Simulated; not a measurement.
# Cl8VCa6, PBE: a self-consistent calculation at fixed positions

Program: an electronic-structure code (development build), plane waves with its own PAW datasets. The cell is a known structure type with other elements put in, then strained and with its atoms displaced. It was generated, and needn't be a real material.

## Input

Lengths are in Å, energies in eV and positions fractional. Keys for the starting density, mixing and convergence are left out.

```yaml
crystal:
  lattice:
    - [-0.093219, 5.718012, 5.462072]
    - [5.609145, -0.020375, 5.389227]
    - [5.663508, 5.69953, -0.074737]
  atoms:
    - { symbol: Cl, position: [0.230329, 0.220672, 0.315144] }
    - { symbol: Cl, position: [0.723805, 0.721149, 0.765466] }
    - { symbol: V, position: [0.004071, 0.988989, 0.017316] }
    - { symbol: Ca, position: [0.510561, 0.946034, 0.025177] }
    - { symbol: Ca, position: [0.523093, 0.988604, 0.511657] }
    - { symbol: Ca, position: [0.003005, 0.48605, 0.505313] }
    - { symbol: Ca, position: [0.981593, 0.530661, 0.996899] }
    - { symbol: Ca, position: [0.51049, 0.479944, 0.012299] }
    - { symbol: Ca, position: [0.996786, 0.954919, 0.514025] }
    - { symbol: Cl, position: [0.730036, 0.283323, 0.228995] }
    - { symbol: Cl, position: [0.272475, 0.717549, 0.244458] }
    - { symbol: Cl, position: [0.245494, 0.815259, 0.701829] }
    - { symbol: Cl, position: [0.75558, 0.250677, 0.73985] }
    - { symbol: Cl, position: [0.232391, 0.274278, 0.734601] }
    - { symbol: Cl, position: [0.735711, 0.755826, 0.28311] }
kpoints:
  mp_grid: { grid: [3, 3, 3], shift: [0.5, 0.0, 0.5] }
magnetization:
  spin_polarized: false
scf:
  occupations: { method: fermi_dirac }
  lower_state_search: "off"
hamiltonian:
  pseudopotentials: { kind: paw }
  xc: pbe
basis:
  ecutwfc: 420
```

## Result

- Free energy: -22468.2298 eV per cell, -1497.8820 eV per atom (its zero depends on the PAW datasets)
- Energy extrapolated to zero smearing: -22468.0443 eV per cell
- Valence electrons: 129
- k-points at the start of the run: 14
- Spin: not polarised

Electrons near each atom are the smooth valence density's integral over a sphere (radii in Å: Cl 1.28, V 1.40, Ca 1.40). The spheres may overlap, only waves up to 11 Å⁻¹ are summed, and the values aren't ionic charges.

| Atom | Electrons |
|---|---|
| Cl 1 | 6.29 |
| Cl 2 | 6.38 |
| V 3 | 11.70 |
| Ca 4 | 8.54 |
| Ca 5 | 8.64 |
| Ca 6 | 8.62 |
| Ca 7 | 8.49 |
| Ca 8 | 8.66 |
| Ca 9 | 8.56 |
| Cl 10 | 6.29 |
| Cl 11 | 6.30 |
| Cl 12 | 6.30 |
| Cl 13 | 6.24 |
| Cl 14 | 6.24 |
| Cl 15 | 6.28 |

Long-wave Fourier components of the smooth valence density, as its integral over the cell times exp(-iG·r), in electrons:

| h k l | d, Å | Re | Im |
|---|---|---|---|
| 1 0 0 | 6.559 | 10.4 | 3.04 |
| 0 0 1 | 6.532 | 6.64 | -1.11 |
| 0 1 0 | 6.444 | 10.2 | 6.11 |
| 1 1 1 | 6.414 | 16.3 | -4.06 |
| 1 0 1 | 5.719 | -5.31 | 7.35 |
| 0 1 1 | 5.681 | -4.85 | 2.80 |
| 1 1 0 | 5.462 | -4.56 | -4.28 |
| 1 -1 0 | 4.044 | -2.28 | -1.62 |
| 1 1 2 | 4.017 | -4.83 | -5.12 |
| 1 0 -1 | 3.990 | -4.39 | 1.69 |
| 0 1 -1 | 3.951 | -6.14 | 1.65 |
| 2 1 1 | 3.949 | -3.77 | 2.46 |
| 1 2 1 | 3.886 | -2.37 | -1.83 |
| 1 -1 -1 | 3.447 | 6.95 | -1.12 |

This state isn't known to be the ground state.
